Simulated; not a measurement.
# Cu2P2Li4, PBE: a self-consistent calculation at fixed positions

Program: an electronic-structure code (development build), plane waves with its own PAW datasets. The cell is a slab in vacuum. It was generated, and needn't be a real material.

## Input

Lengths are in Å, energies in eV and positions fractional. Keys for the starting density, mixing and convergence are left out.

```yaml
crystal:
  lattice:
    - [3.927353, 0.0, 0.0]
    - [2.097076, 8.562091, 0.0]
    - [0.0, 0.0, 18.05547259]
  atoms:
    - { symbol: Cu, position: [0.888965, 0.202008, 0.46365678] }
    - { symbol: Cu, position: [0.702981, 0.616741, 0.54168175] }
    - { symbol: P, position: [0.980541, 0.121932, 0.5735156] }
    - { symbol: P, position: [0.639165, 0.734631, 0.4264844] }
    - { symbol: Li, position: [0.243202, 0.546176, 0.4550326] }
    - { symbol: Li, position: [0.493212, 0.01335, 0.47470615] }
    - { symbol: Li, position: [0.124443, 0.821863, 0.52113022] }
    - { symbol: Li, position: [0.346955, 0.302485, 0.54546699] }
kpoints:
  mp_grid: { grid: [5, 2, 1], shift: [0.5, 0.0, 0.0] }
magnetization:
  spin_polarized: false
scf:
  occupations: { method: fermi_dirac }
hamiltonian:
  pseudopotentials: { kind: paw }
  xc: pbe
basis:
  ecutwfc: 420
```

## Result

- Free energy: -15578.5461 eV per cell, -1947.3183 eV per atom (its zero depends on the PAW datasets)
- Energy extrapolated to zero smearing: -15578.4702 eV per cell
- Valence electrons: 60
- k-points at the start of the run: 6
- Spin: not polarised

Electrons near each atom are the smooth valence density's integral over a sphere (radii in Å: Cu 1.40, P 1.39, Li 1.40). The spheres may overlap, only waves up to 11 Å⁻¹ are summed, and the values aren't ionic charges.

| Atom | Electrons |
|---|---|
| Cu 1 | 18.49 |
| Cu 2 | 18.30 |
| P 3 | 4.43 |
| P 4 | 4.27 |
| Li 5 | 2.69 |
| Li 6 | 2.76 |
| Li 7 | 2.69 |
| Li 8 | 2.73 |

Long-wave Fourier components of the smooth valence density, as the integral over the cell of the density times exp(-iG·r), in electrons:

| h k l | d, Å | Re | Im |
|---|---|---|---|
| 0 0 1 | 18.055 | -56.7 | 0.55 |
| 0 0 2 | 9.028 | 47.7 | -0.97 |
| 0 1 0 | 8.562 | -4.84 | -3.36 |
| 0 1 1 | 7.736 | 1.69 | 0.58 |
| 0 1 -1 | 7.736 | 7.80 | 6.27 |
| 0 1 2 | 6.212 | 2.34 | 2.27 |
| 0 1 -2 | 6.212 | -11.1 | -9.37 |
| 0 0 3 | 6.019 | -35.6 | 1.16 |
| 0 1 3 | 4.924 | -7.49 | -5.24 |
| 0 1 -3 | 4.924 | 14.6 | 12.4 |
| 0 0 4 | 4.514 | 22.8 | -1.07 |
| 0 2 0 | 4.281 | -13.9 | -28.0 |
| 0 2 1 | 4.166 | 15.4 | 29.9 |
| 0 2 -1 | 4.166 | 11.0 | 23.3 |

This state isn't known to be the ground state.
